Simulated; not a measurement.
# Ta2O5, r2SCAN: a self-consistent calculation at fixed positions

Program: an electronic-structure code (development build), plane waves with its own PAW datasets. The cell is strained, with displaced atoms. It was generated, and needn't be a real material.

## Input

Lengths are in Å, energies in eV and positions fractional. Keys for the starting density, mixing and convergence are left out.

```yaml
crystal:
  lattice:
    - [2.64320427, 2.38428125, 0.01918636]
    - [2.61085239, -2.34830734, -0.0055876]
    - [1.82384494, -0.01672896, -5.60798906]
  atoms:
    - { symbol: Ta, position: [0.21992328, 0.21591092, 0.72841148] }
    - { symbol: Ta, position: [0.78137245, 0.78182182, 0.26768261] }
    - { symbol: O, position: [0.35788984, 0.02455715, 0.06747088] }
    - { symbol: O, position: [0.97556, 0.63973135, 0.93643138] }
    - { symbol: O, position: [0.76958378, 0.4119685, 0.67708682] }
    - { symbol: O, position: [0.59051009, 0.23641564, 0.3239178] }
    - { symbol: O, position: [0.20667654, 0.79922298, 0.50306737] }
kpoints:
  mp_grid: { grid: [5, 5, 3], shift: [0.0, 0.5, 0.5] }
magnetization:
  spin_polarized: false
scf:
  occupations: { method: methfessel_paxton, width: 0.0835 }
  lower_state_search: "off"
hamiltonian:
  pseudopotentials: { kind: paw }
  xc: r2scan
basis:
  ecutwfc: 500
```

## Result

- Free energy: -22734.0199 eV per cell, -3247.7171 eV per atom (its zero depends on the PAW datasets)
- Energy extrapolated to zero smearing: -22734.0199 eV per cell
- Valence electrons: 56
- k-points at the start of the run: 38
- Spin: not polarised

Electrons near each atom are the smooth valence density's integral over a sphere (radii in Å: Ta 1.40, O 0.95). The spheres may overlap, only waves up to 11 Å⁻¹ are summed, and the values aren't ionic charges.

| Atom | Electrons |
|---|---|
| Ta 1 | 11.79 |
| Ta 2 | 11.80 |
| O 3 | 5.77 |
| O 4 | 5.77 |
| O 5 | 5.99 |
| O 6 | 6.00 |
| O 7 | 5.83 |

Long-wave Fourier components of the smooth valence density, as its integral over the cell times exp(-iG·r), in electrons:

| h k l | d, Å | Re | Im |
|---|---|---|---|
| 0 0 1 | 5.612 | -2.69 | -0.03 |
| 1 0 0 | 3.465 | 2.37 | -0.31 |
| 0 1 0 | 3.409 | 2.43 | 0.27 |
| 1 0 1 | 3.263 | 11.4 | 5.92 |
| 0 1 1 | 3.242 | 10.9 | -5.37 |
| 0 0 2 | 2.806 | -6.44 | -0.57 |
| 1 0 -1 | 2.711 | -6.50 | -7.52 |
| 0 1 -1 | 2.668 | -6.39 | 7.61 |
| 1 1 1 | 2.599 | -1.60 | 0.21 |
| 1 1 0 | 2.500 | -7.71 | -0.31 |
| 0 1 2 | 2.442 | -1.63 | 7.20 |
| 1 0 2 | 2.439 | -2.03 | -7.65 |
| 1 -1 0 | 2.366 | -2.17 | -14.5 |
| 1 1 2 | 2.239 | -3.60 | 0.28 |

This state isn't known to be the ground state.
